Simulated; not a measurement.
# O2CuCa2Br2, a composed functional: a self-consistent calculation at fixed positions

Program: an electronic-structure code (development build), plane waves with its own PAW datasets. The cell is a crystal's, with a point defect. It was generated, and needn't be a real material.

## Input

Lengths are in Å, energies in eV and positions fractional. Keys for the starting density, mixing and convergence are left out.

```yaml
crystal:
  lattice:
    - [-0.040871, 3.832535, -0.026374]
    - [3.789274, -0.040871, -0.051465]
    - [1.988846, 1.954583, -8.597814]
  atoms:
    - { symbol: O, position: [0.000502, 0.998612, 0.999487] }
    - { symbol: Cu, position: [0.5003, 0.994373, 0.999751] }
    - { symbol: O, position: [0.003104, 0.493663, 0.001035] }
    - { symbol: Ca, position: [0.417402, 0.411021, 0.18059] }
    - { symbol: Ca, position: [0.598897, 0.594937, 0.817734] }
    - { symbol: Br, position: [0.186879, 0.177564, 0.651639] }
    - { symbol: Br, position: [0.829806, 0.841642, 0.340203] }
kpoints:
  mp_grid: { grid: [3, 3, 1], shift: [0, 0, 0] }
magnetization:
  spin_polarized: false
scf:
  occupations: { method: fermi_dirac }
hamiltonian:
  pseudopotentials: { kind: paw }
  xc:
    exchange: pbe
    correlation: pbe
    exx: [{ coeff: 0.182, omega: 0.484 }, { coeff: 0.044 }]
basis:
  ecutwfc: 420
```

## Result

The hybrid ran on the mesh above. Its free energy and density were then corrected to a 5×5×2 mesh, by adding the change that a PBE run showed between the two meshes.

- Free energy: -16963.6236 eV per cell, -2423.3748 eV per atom (its zero depends on the PAW datasets)
- Valence electrons: 65
- k-points at the start of the run: 5
- Spin: not polarised

Electrons near each atom are the smooth valence density's integral over a sphere (radii in Å: O 0.95, Cu 1.40, Ca 1.40, Br 1.40). The spheres may overlap, only waves up to 11 Å⁻¹ are summed, and the values aren't ionic charges.

| Atom | Electrons |
|---|---|
| O 1 | 5.56 |
| Cu 2 | 19.16 |
| O 3 | 5.55 |
| Ca 4 | 8.60 |
| Ca 5 | 8.57 |
| Br 6 | 6.13 |
| Br 7 | 6.14 |

Long-wave Fourier components of the smooth valence density, as its integral over the cell times exp(-iG·r), in electrons:

| h k l | d, Å | Re | Im |
|---|---|---|---|
| 0 0 1 | 8.556 | 30.3 | -0.13 |
| 0 0 2 | 4.278 | 14.2 | -0.26 |
| 1 0 1 | 3.750 | -12.9 | 0.28 |
| 1 0 0 | 3.728 | -13.4 | 0.30 |
| 0 1 1 | 3.720 | 8.23 | 0.51 |
| 0 1 0 | 3.677 | 8.70 | 0.37 |
| 1 0 2 | 3.202 | -10.7 | -0.20 |
| 0 1 2 | 3.196 | 9.93 | 0.59 |
| 1 0 -1 | 3.160 | -10.5 | 0.36 |
| 0 1 -1 | 3.116 | 10.2 | 0.81 |
| 0 0 3 | 2.852 | 17.3 | 0.26 |
| 1 -1 0 | 2.723 | 1.00 | 0.42 |
| 1 1 1 | 2.665 | 0.66 | -1.54 |
| 1 -1 -1 | 2.602 | -11.9 | 0.57 |

This state isn't known to be the ground state.
